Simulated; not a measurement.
# AgMgAs, PBE with spin-orbit coupling: a self-consistent calculation at fixed positions

Program: an electronic-structure code (development build), plane waves with its own PAW datasets. The cell matches entry 1509198 of the Crystallography Open Database, at 1.012 times its volume per atom.

## Input

Lengths are in Å, energies in eV and positions fractional. Keys for the starting density, mixing and convergence are left out.

```yaml
crystal:
  lattice:
    - [0.0, 3.131894, 3.131894]
    - [3.131894, 0.0, 3.131894]
    - [3.131894, 3.131894, 0.0]
  atoms:
    - { symbol: Ag, position: [0.25, 0.25, 0.25] }
    - { symbol: Mg, position: [0.0, 0.0, 0.0] }
    - { symbol: As, position: [0.5, 0.5, 0.5] }
kpoints:
  mp_grid: { grid: [5, 5, 5], shift: [0.0, 0.0, 0.0] }
magnetization:
  noncollinear: true
  spin_orbit: true
scf:
  occupations: { method: cold, width: 0.0148 }
hamiltonian:
  pseudopotentials: { kind: paw_fr }
  xc: pbe
basis:
  ecutwfc: 420
```

## Result

- Free energy: -14373.6170 eV per cell, -4791.2057 eV per atom (its zero depends on the PAW datasets)
- Energy extrapolated to zero smearing: -14373.6169 eV per cell
- Valence electrons: 44
- k-points at the start of the run: 10
- Spin: spinor wavefunctions, with every site's spin moment under 0.01 μB

Electrons near each atom are the smooth valence density's integral over a sphere (radii in Å: Ag 1.40, Mg 1.40, As 1.40). The spheres may overlap, only waves up to 11 Å⁻¹ are summed, and the values aren't ionic charges.

| Atom | Electrons |
|---|---|
| Ag 1 | 18.25 |
| Mg 2 | 8.93 |
| As 3 | 14.06 |

Long-wave Fourier components of the smooth valence density, as its integral over the cell times exp(-iG·r), in electrons:

| h k l | d, Å | Re | Im |
|---|---|---|---|
| 0 0 1 | 3.616 | -3.64 | -14.2 |
| 0 1 0 | 3.616 | -3.64 | -14.2 |
| 1 0 0 | 3.616 | -3.64 | -14.2 |
| 1 1 1 | 3.616 | -3.64 | 14.2 |
| 0 1 1 | 3.132 | 4.51 | 0.00 |
| 1 0 1 | 3.132 | 4.51 | 0.00 |
| 1 1 0 | 3.132 | 4.51 | 0.00 |
| 0 1 -1 | 2.215 | 23.4 | 0.00 |
| 1 0 -1 | 2.215 | 23.4 | 0.00 |
| 1 1 2 | 2.215 | 23.4 | 0.00 |
| 1 2 1 | 2.215 | 23.4 | 0.00 |
| 1 -1 0 | 2.215 | 23.4 | 0.00 |
| 2 1 1 | 2.215 | 23.4 | 0.00 |
| 0 1 2 | 1.889 | -1.14 | 7.61 |

This state isn't known to be the ground state.
